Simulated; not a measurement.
# Cd2Au2Se4Cs2, r2SCAN: a self-consistent calculation at fixed positions

Program: an electronic-structure code (development build), plane waves with its own PAW datasets. The cell is a known structure type with other elements put in, then strained and with its atoms displaced. It was generated, and needn't be a real material.

## Input

Lengths are in Å, energies in eV and positions fractional. Keys for the starting density, mixing and convergence are left out.

```yaml
crystal:
  lattice:
    - [6.672009, 0.026136, 0.021438]
    - [3.308105, -7.114215, 0.040751]
    - [-0.019659, 0.025799, -6.139408]
  atoms:
    - { symbol: Cd, position: [0.717495, 0.00647, 0.517317] }
    - { symbol: Cd, position: [0.241153, 0.035884, 0.52046] }
    - { symbol: Au, position: [0.500934, 0.995015, 0.975657] }
    - { symbol: Au, position: [0.013983, 0.005855, 0.000449] }
    - { symbol: Se, position: [0.596169, 0.738302, 0.690264] }
    - { symbol: Se, position: [0.894344, 0.229602, 0.704586] }
    - { symbol: Se, position: [0.402566, 0.214749, 0.295681] }
    - { symbol: Se, position: [0.087675, 0.800572, 0.285447] }
    - { symbol: Cs, position: [0.210658, 0.498561, 0.785983] }
    - { symbol: Cs, position: [0.748284, 0.487823, 0.212394] }
kpoints:
  mp_grid: { grid: [3, 3, 3], shift: [0.5, 0.5, 0.5] }
magnetization:
  spin_polarized: false
scf:
  occupations: { method: fermi_dirac }
  lower_state_search: "off"
hamiltonian:
  pseudopotentials: { kind: paw }
  xc: r2scan
basis:
  ecutwfc: 500
```

## Result

- Free energy: -76155.4305 eV per cell, -7615.5430 eV per atom (its zero depends on the PAW datasets)
- Energy extrapolated to zero smearing: -76155.4305 eV per cell
- Valence electrons: 160
- k-points at the start of the run: 14
- Spin: not polarised

Electrons near each atom are the smooth valence density's integral over a sphere (radii in Å: Cd 1.40, Au 1.40, Se 1.40, Cs 1.40). The spheres may overlap, only waves up to 11 Å⁻¹ are summed, and the values aren't ionic charges.

| Atom | Electrons |
|---|---|
| Cd 1 | 18.77 |
| Cd 2 | 18.83 |
| Au 3 | 17.84 |
| Au 4 | 18.00 |
| Se 5 | 15.07 |
| Se 6 | 15.25 |
| Se 7 | 15.23 |
| Se 8 | 15.23 |
| Cs 9 | 6.70 |
| Cs 10 | 6.70 |

Long-wave Fourier components of the smooth valence density, as its integral over the cell times exp(-iG·r), in electrons:

| h k l | d, Å | Re | Im |
|---|---|---|---|
| 0 1 0 | 7.127 | 65.4 | -5.78 |
| 0 0 1 | 6.139 | -15.7 | 6.08 |
| 1 0 0 | 6.061 | -1.12 | -0.25 |
| 1 1 0 | 6.024 | -3.78 | -6.25 |
| 0 1 -1 | 4.671 | -6.65 | 3.95 |
| 0 1 1 | 4.632 | -5.98 | 3.79 |
| 1 1 -1 | 4.320 | -21.4 | 2.34 |
| 1 0 -1 | 4.318 | 23.1 | -0.16 |
| 1 0 1 | 4.308 | -14.3 | -4.25 |
| 1 1 1 | 4.280 | 32.4 | -2.28 |
| 1 -1 0 | 3.885 | 2.51 | -3.38 |
| 1 2 0 | 3.856 | -2.42 | 5.13 |
| 0 2 0 | 3.563 | 18.5 | -10.0 |
| 2 1 0 | 3.336 | 49.5 | -0.02 |

This state isn't known to be the ground state.
